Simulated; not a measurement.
# I2Ag2, r2SCANh: a self-consistent calculation at fixed positions

Program: an electronic-structure code (development build), plane waves with its own PAW datasets. The cell is strained, with displaced atoms. It was generated, and needn't be a real material.

## Input

Lengths are in Å, energies in eV and positions fractional. Keys for the starting density, mixing and convergence are left out.

```yaml
crystal:
  lattice:
    - [-3.172135, 6.340566, 3.053249]
    - [3.007869, -0.012839, 2.91466]
    - [2.976652, 3.063352, 0.018378]
  atoms:
    - { symbol: I, position: [0.282716, 0.779737, 0.463965] }
    - { symbol: I, position: [0.788881, 0.319168, 0.495408] }
    - { symbol: Ag, position: [0.002978, 0.043227, 0.947564] }
    - { symbol: Ag, position: [0.507285, 0.549314, 0.009692] }
kpoints:
  mp_grid: { grid: [2, 3, 3], shift: [0, 0, 0] }
magnetization:
  spin_polarized: false
scf:
  occupations: { method: fermi_dirac }
hamiltonian:
  pseudopotentials: { kind: paw }
  xc: r2scanh
basis:
  ecutwfc: 500
```

## Result

The hybrid ran on the mesh above. Its free energy and density were then corrected to a 3×5×5 mesh, by adding the change that an r2SCAN run showed between the two meshes.

- Free energy: -30264.6347 eV per cell, -7566.1587 eV per atom (its zero depends on the PAW datasets)
- Valence electrons: 72
- k-points at the start of the run: 10
- Spin: not polarised

Electrons near each atom are the smooth valence density's integral over a sphere (radii in Å: I 1.40, Ag 1.40). The spheres may overlap, only waves up to 11 Å⁻¹ are summed, and the values aren't ionic charges.

| Atom | Electrons |
|---|---|
| I 1 | 15.15 |
| I 2 | 15.15 |
| Ag 3 | 17.96 |
| Ag 4 | 17.92 |

Long-wave Fourier components of the smooth valence density, as the integral over the cell of the density times exp(-iG·r), in electrons:

| h k l | d, Å | Re | Im |
|---|---|---|---|
| 1 0 0 | 7.185 | 0.59 | 0.34 |
| 1 0 1 | 3.669 | -3.37 | 6.17 |
| 0 1 1 | 3.613 | 6.01 | 5.03 |
| 2 0 0 | 3.593 | 7.32 | 8.33 |
| 0 1 0 | 3.542 | -2.55 | 1.39 |
| 1 -1 0 | 3.483 | 4.36 | 5.19 |
| 1 1 1 | 3.468 | 6.37 | 3.68 |
| 0 0 1 | 3.441 | 4.62 | 0.77 |
| 2 0 1 | 3.118 | 44.9 | -4.74 |
| 1 -1 -1 | 3.031 | 44.7 | 2.29 |
| 1 1 0 | 2.939 | 40.6 | -17.9 |
| 2 -1 0 | 2.842 | 1.58 | -0.04 |
| 2 1 1 | 2.790 | -2.69 | 8.53 |
| 1 0 -1 | 2.739 | 0.68 | -4.74 |

This state isn't known to be the ground state.
